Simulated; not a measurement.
# AgSbLi2, a composed functional: a self-consistent calculation at fixed positions

Program: an electronic-structure code (development build), plane waves with its own PAW datasets. The cell is a known structure type with other elements put in, at an estimated volume. It was generated, and needn't be a real material.

## Input

Lengths are in Å, energies in eV and positions fractional. Keys for the starting density, mixing and convergence are left out.

```yaml
crystal:
  lattice:
    - [0.0, 3.303976, 3.303976]
    - [3.303976, 0.0, 3.303976]
    - [3.303976, 3.303976, 0.0]
  atoms:
    - { symbol: Ag, position: [0.75, 0.75, 0.75] }
    - { symbol: Sb, position: [0.0, 0.0, 0.0] }
    - { symbol: Li, position: [0.5, 0.5, 0.5] }
    - { symbol: Li, position: [0.25, 0.25, 0.25] }
kpoints:
  mp_grid: { grid: [3, 3, 3], shift: [0, 0, 0] }
magnetization:
  spin_polarized: false
scf:
  occupations: { method: fermi_dirac }
hamiltonian:
  pseudopotentials: { kind: paw }
  xc:
    exchange: pbe
    correlation: pbe
    exx: { coeff: 0.109, omega: 0.294 }
basis:
  ecutwfc: 420
```

## Result

The hybrid ran on the mesh above. Its free energy and density were then corrected to a 5×5×5 mesh, by adding the change that a PBE run showed between the two meshes.

- Free energy: -14489.6084 eV per cell, -3622.4021 eV per atom (its zero depends on the PAW datasets)
- Valence electrons: 40
- k-points at the start of the run: 4
- Spin: not polarised

Electrons near each atom are the smooth valence density's integral over a sphere (radii in Å: Ag 1.40, Sb 1.40, Li 1.40). The spheres may overlap, only waves up to 11 Å⁻¹ are summed, and the values aren't ionic charges.

| Atom | Electrons |
|---|---|
| Ag 1 | 18.10 |
| Sb 2 | 13.20 |
| Li 3 | 2.57 |
| Li 4 | 2.68 |

Long-wave Fourier components of the smooth valence density, as its integral over the cell times exp(-iG·r), in electrons:

| h k l | d, Å | Re | Im |
|---|---|---|---|
| 0 0 1 | 3.815 | 8.55 | 12.5 |
| 0 1 0 | 3.815 | 8.55 | 12.5 |
| 1 0 0 | 3.815 | 8.55 | 12.5 |
| 1 1 1 | 3.815 | 8.55 | -12.5 |
| 0 1 1 | 3.304 | -3.89 | 0.00 |
| 1 0 1 | 3.304 | -3.89 | 0.00 |
| 1 1 0 | 3.304 | -3.89 | 0.00 |
| 0 1 -1 | 2.336 | 20.2 | 0.00 |
| 1 0 -1 | 2.336 | 20.2 | 0.00 |
| 1 1 2 | 2.336 | 20.2 | 0.00 |
| 1 2 1 | 2.336 | 20.2 | 0.00 |
| 1 -1 0 | 2.336 | 20.2 | 0.00 |
| 2 1 1 | 2.336 | 20.2 | 0.00 |
| 0 1 2 | 1.992 | 4.29 | -6.82 |

This state isn't known to be the ground state.
